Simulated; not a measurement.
# La4Lu4C4PBr2, r2SCAN: a self-consistent calculation at fixed positions

Program: an electronic-structure code (development build), plane waves with its own PAW datasets. The cell is a stack of two films. It was generated, and needn't be a real material.

## Input

Lengths are in Å, energies in eV and positions fractional. Keys for the starting density, mixing and convergence are left out.

```yaml
crystal:
  lattice:
    - [3.967121, 0.005524, -0.002776]
    - [0.005524, 3.947139, -0.039802]
    - [-0.015293, -0.219239, 21.584453]
  atoms:
    - { symbol: La, position: [0.689622, 0.291874, 0.039819] }
    - { symbol: La, position: [0.689957, 0.289085, 0.209029] }
    - { symbol: La, position: [0.683396, 0.290738, 0.372714] }
    - { symbol: La, position: [0.686718, 0.289907, 0.537357] }
    - { symbol: Lu, position: [0.168005, 0.806691, 0.122691] }
    - { symbol: Lu, position: [0.182665, 0.785962, 0.289188] }
    - { symbol: Lu, position: [0.189832, 0.799336, 0.455577] }
    - { symbol: Lu, position: [0.191814, 0.78819, 0.619332] }
    - { symbol: C, position: [0.905028, 0.697651, 0.818744] }
    - { symbol: C, position: [0.39468, 0.21926, 0.823658] }
    - { symbol: C, position: [0.380386, 0.706312, 0.722602] }
    - { symbol: C, position: [0.410485, 0.707254, 0.926713] }
    - { symbol: P, position: [0.39121, 0.709138, 0.823212] }
    - { symbol: Br, position: [0.902232, 0.202552, 0.916711] }
    - { symbol: Br, position: [0.896509, 0.204403, 0.729604] }
kpoints:
  mp_grid: { grid: [5, 5, 1], shift: [0.0, 0.5, 0.5] }
magnetization:
  spin_polarized: false
scf:
  occupations: { method: methfessel_paxton, width: 0.2204 }
  lower_state_search: "off"
hamiltonian:
  pseudopotentials: { kind: paw }
  xc: r2scan
basis:
  ecutwfc: 500
```

## Result

- Free energy: -91365.9453 eV per cell, -6091.0630 eV per atom (its zero depends on the PAW datasets)
- Energy extrapolated to zero smearing: -91365.9481 eV per cell
- Valence electrons: 179
- k-points at the start of the run: 13
- Spin: not polarised

Electrons near each atom are the smooth valence density's integral over a sphere (radii in Å: La 1.40, Lu 1.40, C 1.06, P 1.39, Br 1.40). The spheres may overlap, only waves up to 11 Å⁻¹ are summed, and the values aren't ionic charges.

| Atom | Electrons |
|---|---|
| La 1 | 8.29 |
| La 2 | 8.41 |
| La 3 | 8.41 |
| La 4 | 8.41 |
| Lu 5 | 22.95 |
| Lu 6 | 22.97 |
| Lu 7 | 22.96 |
| Lu 8 | 22.88 |
| C 9 | 3.42 |
| C 10 | 3.43 |
| C 11 | 3.24 |
| C 12 | 3.11 |
| P 13 | 5.27 |
| Br 14 | 6.01 |
| Br 15 | 5.93 |

Long-wave Fourier components of the smooth valence density, as its integral over the cell times exp(-iG·r), in electrons:

| h k l | d, Å | Re | Im |
|---|---|---|---|
| 0 0 1 | 21.581 | -21.5 | -22.0 |
| 0 0 2 | 10.791 | -1.59 | -12.8 |
| 0 0 3 | 7.194 | -7.42 | -0.64 |
| 0 0 4 | 5.395 | -15.4 | -6.82 |
| 0 0 5 | 4.316 | -15.6 | -17.5 |
| 1 0 0 | 3.967 | 23.3 | -50.4 |
| 0 1 0 | 3.946 | 15.8 | 52.6 |
| 1 0 -1 | 3.903 | 6.01 | 28.4 |
| 1 0 1 | 3.901 | -18.2 | 12.6 |
| 0 1 -1 | 3.896 | -18.4 | -15.3 |
| 0 1 1 | 3.868 | 8.86 | -25.9 |
| 0 1 -2 | 3.731 | -14.3 | 1.53 |
| 1 0 -2 | 3.725 | 12.1 | 12.3 |
| 1 0 2 | 3.722 | -16.0 | -5.23 |

This state isn't known to be the ground state.
